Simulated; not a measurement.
# SnLuRu2, a composed functional: a self-consistent calculation at fixed positions

Program: an electronic-structure code (development build), plane waves with its own PAW datasets. The cell is a known structure type with other elements put in, then strained and with its atoms displaced. It was generated, and needn't be a real material.

## Input

Lengths are in Å, energies in eV and positions fractional. Keys for the starting density, mixing and convergence are left out.

```yaml
crystal:
  lattice:
    - [0.01715, 3.257525, 3.332677]
    - [3.335322, 0.013617, 3.33621]
    - [3.349722, 3.275458, -0.000783]
  atoms:
    - { symbol: Sn, position: [0.505557, 0.504911, 0.473545] }
    - { symbol: Lu, position: [0.000117, 0.995459, 0.021832] }
    - { symbol: Ru, position: [0.225893, 0.286994, 0.280002], spin: 2.0 }
    - { symbol: Ru, position: [0.750962, 0.744952, 0.768747], spin: 2.0 }
kpoints:
  mp_grid: { grid: [3, 3, 3], shift: [0, 0, 0] }
magnetization:
  spin_polarized: true
scf:
  occupations: { method: fermi_dirac }
  lower_state_search: full
hamiltonian:
  pseudopotentials: { kind: paw }
  xc: { exchange: pbesol, correlation: pbesol, exx: { coeff: 0.283 } }
basis:
  ecutwfc: 420
```

## Result

The hybrid ran on the mesh above. Its free energy and density were then corrected to a 5×5×5 mesh, by adding the change that a PBEsol run showed between the two meshes.

- Free energy: -32301.4950 eV per cell, -8075.3737 eV per atom (its zero depends on the PAW datasets)
- Valence electrons: 71
- Spin: collinear
- Total spin moment of the cell: about -0.1 μB

Electrons near each atom are the smooth valence density's integral over a sphere (radii in Å: Sn 1.40, Lu 1.40, Ru 1.40). The spheres may overlap, only waves up to 11 Å⁻¹ are summed, and the values aren't ionic charges. The spin moments are the program's own, from other spheres that don't overlap.

| Atom | Electrons | Spin moment, μB |
|---|---|---|
| Sn 1 | 12.37 | -0.01 |
| Lu 2 | 23.10 | -0.02 |
| Ru 3 | 15.18 | 0.00 |
| Ru 4 | 15.15 | -0.01 |

Long-wave Fourier components of the smooth valence density, as its integral over the cell times exp(-iG·r), in electrons:

| h k l | d, Å | Re | Im |
|---|---|---|---|
| 0 0 1 | 3.834 | 8.84 | -4.14 |
| 1 1 1 | 3.832 | 11.7 | -3.47 |
| 0 1 0 | 3.811 | 6.60 | 1.17 |
| 1 0 0 | 3.806 | 11.5 | 0.45 |
| 1 1 0 | 3.335 | 5.88 | 0.52 |
| 0 1 1 | 3.334 | 6.65 | 4.53 |
| 1 0 1 | 3.260 | 5.73 | 0.35 |
| 1 2 1 | 2.359 | 34.7 | -4.75 |
| 1 0 -1 | 2.357 | 34.9 | 4.00 |
| 1 1 2 | 2.342 | 33.9 | -6.65 |
| 0 1 -1 | 2.333 | 34.8 | 1.91 |
| 2 1 1 | 2.329 | 35.1 | -2.74 |
| 1 -1 0 | 2.320 | 34.5 | 2.00 |
| 1 2 2 | 2.012 | 4.55 | -2.74 |

This state isn't known to be the ground state.
